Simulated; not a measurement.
# BeF, r2SCAN: a self-consistent calculation at fixed positions

Program: an electronic-structure code (development build), plane waves with its own PAW datasets. The cell is a known structure type with other elements put in, at an estimated volume. It was generated, and needn't be a real material.

## Input

Lengths are in Å, energies in eV and positions fractional. Keys for the starting density, mixing and convergence are left out.

```yaml
crystal:
  lattice:
    - [0.0, 2.041038, 2.041038]
    - [2.041038, 0.0, 2.041038]
    - [2.041038, 2.041038, 0.0]
  atoms:
    - { symbol: Be, position: [0.0, 0.0, 0.0] }
    - { symbol: F, position: [0.5, 0.5, 0.5] }
kpoints:
  mp_grid: { grid: [8, 8, 8], shift: [0.0, 0.0, 0.0] }
magnetization:
  spin_polarized: false
scf:
  occupations: { method: fermi_dirac }
  lower_state_search: "off"
hamiltonian:
  pseudopotentials: { kind: paw }
  xc: r2scan
basis:
  ecutwfc: 500
```

## Result

- Free energy: -901.0505 eV per cell, -450.5253 eV per atom (its zero depends on the PAW datasets)
- Energy extrapolated to zero smearing: -901.0424 eV per cell
- Valence electrons: 9
- k-points at the start of the run: 29
- Spin: not polarised

Electrons near each atom are the smooth valence density's integral over a sphere (radii in Å: Be 1.31, F 0.96). The spheres may overlap, only waves up to 11 Å⁻¹ are summed, and the values aren't ionic charges.

| Atom | Electrons |
|---|---|
| Be 1 | 1.76 |
| F 2 | 6.75 |

Long-wave Fourier components of the smooth valence density, as its integral over the cell times exp(-iG·r), in electrons:

| h k l | d, Å | Re | Im |
|---|---|---|---|
| 0 0 1 | 2.357 | -4.50 | 0.00 |
| 0 1 0 | 2.357 | -4.50 | 0.00 |
| 1 0 0 | 2.357 | -4.50 | 0.00 |
| 1 1 1 | 2.357 | -4.50 | 0.00 |
| 0 1 1 | 2.041 | 4.04 | 0.00 |
| 1 0 1 | 2.041 | 4.04 | 0.00 |
| 1 1 0 | 2.041 | 4.04 | 0.00 |
| 0 1 -1 | 1.443 | 2.44 | 0.00 |
| 1 0 -1 | 1.443 | 2.44 | 0.00 |
| 1 1 2 | 1.443 | 2.44 | 0.00 |
| 1 2 1 | 1.443 | 2.44 | 0.00 |
| 1 -1 0 | 1.443 | 2.44 | 0.00 |
| 2 1 1 | 1.443 | 2.44 | 0.00 |
| 0 1 2 | 1.231 | -1.81 | 0.00 |

This state isn't known to be the ground state.
